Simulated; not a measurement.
# NaCrS2, a composed functional: a self-consistent calculation at fixed positions

Program: an electronic-structure code (development build), plane waves with its own PAW datasets. The cell is strained, with displaced atoms. It was generated, and needn't be a real material.

## Input

Lengths are in Å, energies in eV and positions fractional. Keys for the starting density, mixing and convergence are left out.

```yaml
crystal:
  lattice:
    - [3.506152, -0.004555, 0.009619]
    - [-1.757021, 3.097186, -0.056531]
    - [-1.736931, 0.925506, 6.352589]
  atoms:
    - { symbol: Na, position: [0.632756, 0.503895, 0.521618] }
    - { symbol: Cr, position: [0.937302, 0.851786, 0.021239], spin: 3.0 }
    - { symbol: S, position: [0.329617, 0.758025, 0.82896] }
    - { symbol: S, position: [0.635176, 0.254462, 0.186673] }
kpoints:
  mp_grid: { grid: [6, 6, 3], shift: [0, 0, 0] }
magnetization:
  spin_polarized: true
scf:
  occupations: { method: fermi_dirac }
hamiltonian:
  pseudopotentials: { kind: paw }
  xc:
    exchange: pbe
    correlation: pbe
    exx: { coeff: 0.209, omega: 0.105 }
basis:
  ecutwfc: 420
```

## Result

- Free energy: -6670.9220 eV per cell, -1667.7305 eV per atom (its zero depends on the PAW datasets)
- Energy extrapolated to zero smearing: -6670.9219 eV per cell
- Valence electrons: 35
- k-points at the start of the run: 56
- Spin: collinear
- Total spin moment of the cell: about 3.0 μB

Electrons near each atom are the smooth valence density's integral over a sphere (radii in Å: Na 1.40, Cr 1.40, S 1.32). The spheres may overlap, only waves up to 11 Å⁻¹ are summed, and the values aren't ionic charges. The spin moments are the program's own, from other spheres that don't overlap.

| Atom | Electrons | Spin moment, μB |
|---|---|---|
| Na 1 | 8.34 | 0.01 |
| Cr 2 | 14.07 | 2.41 |
| S 3 | 5.66 | -0.02 |
| S 4 | 5.74 | -0.02 |

Long-wave Fourier components of the smooth valence density, as the integral over the cell of the density times exp(-iG·r), in electrons:

| h k l | d, Å | Re | Im |
|---|---|---|---|
| 0 0 1 | 6.372 | 8.74 | -0.76 |
| 0 0 2 | 3.186 | 12.1 | -4.01 |
| 0 1 0 | 3.070 | -1.06 | 7.74 |
| 1 -1 -1 | 3.005 | 4.23 | 0.68 |
| 1 0 0 | 3.004 | 1.09 | 8.23 |
| 1 -1 0 | 2.927 | 8.20 | -10.2 |
| 0 1 1 | 2.915 | 8.30 | 5.99 |
| 1 0 -1 | 2.913 | 7.96 | -0.38 |
| 0 1 -1 | 2.638 | 14.1 | 8.25 |
| 1 0 1 | 2.556 | 13.4 | -2.85 |
| 1 -1 -2 | 2.549 | 16.9 | -4.54 |
| 1 -1 1 | 2.411 | -0.16 | -0.42 |
| 1 0 -2 | 2.397 | 0.33 | 7.94 |
| 0 1 2 | 2.366 | -1.97 | 7.02 |

This state isn't known to be the ground state. A hybrid can settle in a wrong state on a partly filled d or f shell, so these values are doubtful.
